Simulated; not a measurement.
# Ho2Ge2Nd2, PBE: a self-consistent calculation at fixed positions

Program: an electronic-structure code (development build), plane waves with its own PAW datasets. The cell is a known structure type with other elements put in, at an estimated volume. It was generated, and needn't be a real material.

## Input

Lengths are in Å, energies in eV and positions fractional. Keys for the starting density, mixing and convergence are left out.

```yaml
crystal:
  lattice:
    - [4.297703, 0.0, 0.0]
    - [0.0, 4.297703, 0.0]
    - [0.0, 0.0, 8.193869]
  atoms:
    - { symbol: Ho, position: [0.75, 0.25, 0.0] }
    - { symbol: Ho, position: [0.25, 0.75, 0.0] }
    - { symbol: Ge, position: [0.25, 0.25, 0.225] }
    - { symbol: Ge, position: [0.75, 0.75, 0.775] }
    - { symbol: Nd, position: [0.25, 0.25, 0.652] }
    - { symbol: Nd, position: [0.75, 0.75, 0.348] }
kpoints:
  mp_grid: { grid: [4, 4, 3], shift: [0.5, 0.5, 0.5] }
magnetization:
  spin_polarized: false
scf:
  occupations: { method: fermi_dirac }
  lower_state_search: "off"
hamiltonian:
  pseudopotentials: { kind: paw }
  xc: pbe
basis:
  ecutwfc: 420
```

## Result

- Free energy: -45885.6757 eV per cell, -7647.6126 eV per atom (its zero depends on the PAW datasets)
- Energy extrapolated to zero smearing: -45884.5287 eV per cell
- Valence electrons: 98
- k-points at the start of the run: 6
- Spin: not polarised

Electrons near each atom are the smooth valence density's integral over a sphere (radii in Å: Ho 1.40, Ge 1.40, Nd 1.40). The spheres may overlap, only waves up to 11 Å⁻¹ are summed, and the values aren't ionic charges.

| Atom | Electrons |
|---|---|
| Ho 1 | 19.20 |
| Ho 2 | 19.20 |
| Ge 3 | 13.15 |
| Ge 4 | 13.15 |
| Nd 5 | 11.49 |
| Nd 6 | 11.49 |

Long-wave Fourier components of the smooth valence density, as its integral over the cell times exp(-iG·r), in electrons:

| h k l | d, Å | Re | Im |
|---|---|---|---|
| 0 0 1 | 8.194 | 28.9 | 0.00 |
| 0 0 2 | 4.097 | 4.70 | 0.00 |
| 0 1 1 | 3.806 | -7.99 | 0.00 |
| 0 1 -1 | 3.806 | 7.99 | 0.00 |
| 1 0 1 | 3.806 | -7.99 | 0.00 |
| 1 0 -1 | 3.806 | 7.99 | 0.00 |
| 1 1 0 | 3.039 | -5.41 | 0.00 |
| 1 -1 0 | 3.039 | 5.41 | 0.00 |
| 0 1 2 | 2.965 | -18.1 | 0.00 |
| 0 1 -2 | 2.965 | 18.1 | 0.00 |
| 1 0 2 | 2.965 | -18.1 | 0.00 |
| 1 0 -2 | 2.965 | 18.1 | 0.00 |
| 1 1 1 | 2.849 | 30.3 | 0.00 |
| 1 1 -1 | 2.849 | 30.3 | 0.00 |

This state isn't known to be the ground state.
